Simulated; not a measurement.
# BaNiPt2O5, PBEsol with spin-orbit coupling: a self-consistent calculation at fixed positions

Program: an electronic-structure code (development build), plane waves with its own PAW datasets. The cell is a known structure type with other elements put in, then strained and with its atoms displaced. It was generated, and needn't be a real material.

## Input

Lengths are in Å, energies in eV and positions fractional. Keys for the starting density, mixing and convergence are left out.

```yaml
crystal:
  lattice:
    - [-0.018862, 5.471669, 0.034576]
    - [3.616429, -0.012319, -0.081584]
    - [1.921517, 2.695704, -5.675287]
  atoms:
    - { symbol: Ba, position: [0.992132, 0.998074, 0.008779] }
    - { symbol: Ni, position: [0.494871, 0.487763, 0.017972] }
    - { symbol: Pt, position: [0.71705, 0.196357, 0.590403] }
    - { symbol: Pt, position: [0.283934, 0.791598, 0.425052] }
    - { symbol: O, position: [0.101632, 0.355366, 0.294462] }
    - { symbol: O, position: [0.61292, 0.357734, 0.291] }
    - { symbol: O, position: [0.886546, 0.63766, 0.703767] }
    - { symbol: O, position: [0.396637, 0.635115, 0.708024] }
    - { symbol: O, position: [0.516939, 0.984695, 0.998413] }
kpoints:
  mp_grid: { grid: [4, 5, 3], shift: [0.5, 0.0, 0.0] }
magnetization:
  noncollinear: true
  spin_orbit: true
scf:
  occupations: { method: fermi_dirac }
hamiltonian:
  pseudopotentials: { kind: paw_fr }
  xc: pbesol
basis:
  ecutwfc: 420
```

## Result

- Free energy: -39304.5714 eV per cell, -4367.1746 eV per atom (its zero depends on the PAW datasets)
- Energy extrapolated to zero smearing: -39304.4213 eV per cell
- Valence electrons: 94
- k-points at the start of the run: 30
- Spin: spinor wavefunctions, with every site's spin moment under 0.01 μB

Electrons near each atom are the smooth valence density's integral over a sphere (radii in Å: Ba 1.40, Ni 1.38, Pt 1.40, O 0.95). The spheres may overlap, only waves up to 11 Å⁻¹ are summed, and the values aren't ionic charges.

| Atom | Electrons |
|---|---|
| Ba 1 | 7.45 |
| Ni 2 | 18.42 |
| Pt 3 | 16.73 |
| Pt 4 | 16.72 |
| O 5 | 5.54 |
| O 6 | 5.52 |
| O 7 | 5.53 |
| O 8 | 5.51 |
| O 9 | 5.70 |

Long-wave Fourier components of the smooth valence density, as its integral over the cell times exp(-iG·r), in electrons:

| h k l | d, Å | Re | Im |
|---|---|---|---|
| 0 0 1 | 5.647 | -3.64 | -0.95 |
| 1 0 0 | 4.947 | -20.9 | 0.94 |
| 1 0 1 | 4.901 | -23.7 | 1.63 |
| 0 1 1 | 3.487 | -10.8 | 0.52 |
| 0 1 0 | 3.399 | -10.3 | -0.62 |
| 1 0 -1 | 3.119 | 0.16 | -0.13 |
| 1 0 2 | 3.084 | 2.28 | 0.93 |
| 1 -1 0 | 3.024 | -8.75 | 1.30 |
| 1 1 1 | 3.006 | -8.94 | 0.32 |
| 0 0 2 | 2.824 | 15.9 | -4.31 |
| 2 0 1 | 2.736 | 22.8 | -2.59 |
| 1 -1 -1 | 2.716 | 29.3 | 1.63 |
| 1 1 2 | 2.688 | 27.8 | -2.16 |
| 0 1 2 | 2.667 | -3.47 | 3.35 |

This state isn't known to be the ground state.
